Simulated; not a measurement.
# Cu4CdYb, a composed functional: a self-consistent calculation at fixed positions

Program: an electronic-structure code (development build), plane waves with its own PAW datasets. The cell matches entry 7222719 of the Crystallography Open Database, at 1.040 times its volume per atom.

## Input

Lengths are in Å, energies in eV and positions fractional. Keys for the starting density, mixing and convergence are left out.

```yaml
crystal:
  lattice:
    - [0.0, 3.61217938, 3.61217938]
    - [3.61217938, 0.0, 3.61217938]
    - [3.61217938, 3.61217938, 0.0]
  atoms:
    - { symbol: Cu, position: [0.37413, 0.37413, 0.37413] }
    - { symbol: Cu, position: [0.87761, 0.37413, 0.37413] }
    - { symbol: Cu, position: [0.37413, 0.37413, 0.87761] }
    - { symbol: Cu, position: [0.37413, 0.87761, 0.37413] }
    - { symbol: Cd, position: [0.0, 0.0, 0.0] }
    - { symbol: Yb, position: [0.75, 0.75, 0.75] }
kpoints:
  mp_grid: { grid: [4, 4, 4], shift: [0.0, 0.0, 0.0] }
magnetization:
  spin_polarized: false
scf:
  occupations: { method: fermi_dirac, width: 0.0449 }
  lower_state_search: standard
hamiltonian:
  pseudopotentials: { kind: paw }
  xc: { exchange: r2scan, correlation: pbe }
basis:
  ecutwfc: 500
```

## Result

- Free energy: -48594.7264 eV per cell, -8099.1211 eV per atom (its zero depends on the PAW datasets)
- Energy extrapolated to zero smearing: -48594.6974 eV per cell
- Valence electrons: 120
- k-points at the start of the run: 8
- Spin: not polarised

Electrons near each atom are the smooth valence density's integral over a sphere (radii in Å: Cu 1.40, Cd 1.40, Yb 1.40). The spheres may overlap, only waves up to 11 Å⁻¹ are summed, and the values aren't ionic charges.

| Atom | Electrons |
|---|---|
| Cu 1 | 18.62 |
| Cu 2 | 18.62 |
| Cu 3 | 18.62 |
| Cu 4 | 18.62 |
| Cd 5 | 18.78 |
| Yb 6 | 22.06 |

Long-wave Fourier components of the smooth valence density, as its integral over the cell times exp(-iG·r), in electrons:

| h k l | d, Å | Re | Im |
|---|---|---|---|
| 0 0 1 | 4.171 | -6.81 | -4.37 |
| 0 1 0 | 4.171 | -6.81 | -4.37 |
| 1 0 0 | 4.171 | -6.81 | -4.37 |
| 1 1 1 | 4.171 | -6.81 | 4.37 |
| 0 1 1 | 3.612 | -3.74 | 0.00 |
| 1 0 1 | 3.612 | -3.74 | 0.00 |
| 1 1 0 | 3.612 | -3.74 | 0.00 |
| 0 1 -1 | 2.554 | 26.7 | 0.00 |
| 1 0 -1 | 2.554 | 26.7 | 0.00 |
| 1 1 2 | 2.554 | 26.7 | 0.00 |
| 1 -1 0 | 2.554 | 26.7 | 0.00 |
| 1 2 1 | 2.554 | 26.7 | 0.00 |
| 2 1 1 | 2.554 | 26.7 | 0.00 |
| 0 1 2 | 2.178 | 27.4 | -30.0 |

This state isn't known to be the ground state.
